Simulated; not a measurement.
# Sb2Na6, r2SCAN: a self-consistent calculation at fixed positions

Program: an electronic-structure code (development build), plane waves with its own PAW datasets. The cell is a known structure type with other elements put in, at an estimated volume, with no exact symmetry. It was generated, and needn't be a real material.

## Input

Lengths are in Å, energies in eV and positions fractional. Keys for the starting density, mixing and convergence are left out.

```yaml
crystal:
  lattice:
    - [5.27127639, -0.0795547, 0.02562749]
    - [-2.70453413, 4.70594348, 0.02478701]
    - [0.04544504, 0.07699306, 9.40395571]
  atoms:
    - { symbol: Sb, position: [0.349247, 0.703856, 0.24292] }
    - { symbol: Sb, position: [0.665962, 0.324125, 0.758293] }
    - { symbol: Na, position: [0.996205, 0.007865, 0.238689] }
    - { symbol: Na, position: [0.963837, 0.986418, 0.755244] }
    - { symbol: Na, position: [0.329806, 0.665511, 0.578471] }
    - { symbol: Na, position: [0.679111, 0.406886, 0.063789] }
    - { symbol: Na, position: [0.330036, 0.649591, 0.882383] }
    - { symbol: Na, position: [0.676187, 0.33773, 0.414584] }
kpoints:
  mp_grid: { grid: [4, 4, 2], shift: [0.5, 0.5, 0.5] }
magnetization:
  spin_polarized: false
scf:
  occupations: { method: fermi_dirac }
  lower_state_search: "off"
hamiltonian:
  pseudopotentials: { kind: paw }
  xc: r2scan
basis:
  ecutwfc: 500
```

## Result

- Free energy: -21934.2173 eV per cell, -2741.7772 eV per atom (its zero depends on the PAW datasets)
- Energy extrapolated to zero smearing: -21934.2172 eV per cell
- Valence electrons: 84
- k-points at the start of the run: 16
- Spin: not polarised

Electrons near each atom are the smooth valence density's integral over a sphere (radii in Å: Sb 1.40, Na 1.40). The spheres may overlap, only waves up to 11 Å⁻¹ are summed, and the values aren't ionic charges.

| Atom | Electrons |
|---|---|
| Sb 1 | 13.14 |
| Sb 2 | 13.19 |
| Na 3 | 8.30 |
| Na 4 | 8.30 |
| Na 5 | 8.23 |
| Na 6 | 8.26 |
| Na 7 | 8.26 |
| Na 8 | 8.22 |

Long-wave Fourier components of the smooth valence density, as the integral over the cell of the density times exp(-iG·r), in electrons:

| h k l | d, Å | Re | Im |
|---|---|---|---|
| 0 0 1 | 9.403 | 1.58 | 2.06 |
| 0 0 2 | 4.701 | -25.4 | 2.08 |
| 0 1 0 | 4.664 | -12.4 | 3.06 |
| 1 -1 0 | 4.648 | -11.0 | 0.49 |
| 1 0 0 | 4.530 | -11.9 | 2.85 |
| 0 1 1 | 4.206 | 6.18 | -1.80 |
| 1 -1 1 | 4.168 | 7.84 | -2.84 |
| 1 -1 -1 | 4.166 | -0.69 | -1.18 |
| 0 1 -1 | 4.151 | -9.88 | 2.58 |
| 1 0 1 | 4.108 | -6.24 | 1.12 |
| 1 0 -1 | 4.055 | 7.28 | 1.97 |
| 0 1 2 | 3.339 | -11.3 | -3.45 |
| 1 -1 2 | 3.306 | -6.80 | -7.75 |
| 1 -1 -2 | 3.304 | -7.75 | -1.70 |

This state isn't known to be the ground state.
